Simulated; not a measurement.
# Ba2Ti2O6, PBE +U: a self-consistent calculation at fixed positions

Program: an electronic-structure code (development build), plane waves with its own PAW datasets. The cell matches entry 9014756 of the Crystallography Open Database, at 0.996 times its volume per atom.

## Input

Lengths are in Å, energies in eV and positions fractional. Keys for the starting density, mixing and convergence are left out.

```yaml
crystal:
  lattice:
    - [4.00951852, 3.99918121, 0.0]
    - [3.98886388, -3.99918121, 0.0]
    - [0.01032732, 0.01030735, 3.99916124]
  atoms:
    - { symbol: Ba, position: [0.0, 0.0, 0.0], spin: 0.0 }
    - { symbol: Ba, position: [0.5, 0.5, 0.0], spin: 0.0 }
    - { symbol: Ti, position: [0.486, 0.0, 0.486], spin: 1.0 }
    - { symbol: Ti, position: [0.986, 0.5, 0.486], spin: 1.0 }
    - { symbol: O, position: [0.0084, 0.5, 0.0185], spin: 0.0 }
    - { symbol: O, position: [0.5084, 0.0, 0.0185], spin: 0.0 }
    - { symbol: O, position: [0.26345, 0.75505, 0.5084], spin: 0.0 }
    - { symbol: O, position: [0.76345, 0.25505, 0.5084], spin: 0.0 }
    - { symbol: O, position: [0.26345, 0.24495, 0.5084], spin: 0.0 }
    - { symbol: O, position: [0.76345, 0.74495, 0.5084], spin: 0.0 }
kpoints:
  mp_grid: { grid: [3, 3, 5], shift: [0.5, 0.0, 0.0] }
magnetization:
  spin_polarized: true
scf:
  occupations: { method: cold, width: 0.1217 }
hamiltonian:
  pseudopotentials: { kind: paw }
  xc: pbe
  hubbard:
    projectors: all-electron-ortho-atomic
    sites: [{ species: Ti, l: d, u_eff: 5.25 }]
total_charge: -1
basis:
  ecutwfc: 420
```

## Result

- Free energy: -20296.8222 eV per cell, -2029.6822 eV per atom (its zero depends on the PAW datasets)
- Energy extrapolated to zero smearing: -20296.8222 eV per cell
- Valence electrons: 81
- k-points at the start of the run: 23 (the crystal's symmetry wasn't imposed)
- Spin: collinear
- Total spin moment of the cell: about 1.0 μB

Electrons near each atom are the smooth valence density's integral over a sphere (radii in Å: Ba 1.40, Ti 1.40, O 0.95). The spheres may overlap, only waves up to 11 Å⁻¹ are summed, and the values aren't ionic charges. The spin moments are the program's own, from other spheres that don't overlap.

| Atom | Electrons | Spin moment, μB |
|---|---|---|
| Ba 1 | 7.51 | 0.00 |
| Ba 2 | 7.51 | 0.00 |
| Ti 3 | 11.95 | 0.06 |
| Ti 4 | 12.09 | 0.62 |
| O 5 | 5.80 | -0.02 |
| O 6 | 5.78 | 0.00 |
| O 7 | 5.78 | -0.01 |
| O 8 | 5.79 | 0.00 |
| O 9 | 5.78 | -0.01 |
| O 10 | 5.79 | 0.00 |

Long-wave Fourier components of the smooth valence density, as its integral over the cell times exp(-iG·r), in electrons:

| h k l | d, Å | Re | Im |
|---|---|---|---|
| 1 0 0 | 5.663 | 0.13 | 0.05 |
| 0 1 0 | 5.648 | -0.13 | 0.00 |
| 1 -1 0 | 3.999 | -17.1 | -1.65 |
| 1 1 0 | 3.999 | -17.1 | -1.65 |
| 0 0 1 | 3.999 | -17.2 | -1.66 |
| 1 0 1 | 3.272 | -0.06 | -0.06 |
| 0 1 -1 | 3.264 | 0.10 | -0.01 |
| 0 1 1 | 3.264 | 0.10 | 0.01 |
| 1 0 -1 | 3.261 | -0.13 | -0.05 |
| 1 -1 1 | 2.832 | 11.0 | 4.50 |
| 2 0 0 | 2.832 | 11.0 | 4.49 |
| 1 1 1 | 2.832 | 11.0 | 4.50 |
| 0 2 0 | 2.824 | 11.0 | 0.00 |
| 1 1 -1 | 2.824 | 11.1 | -0.01 |

This state isn't known to be the ground state.
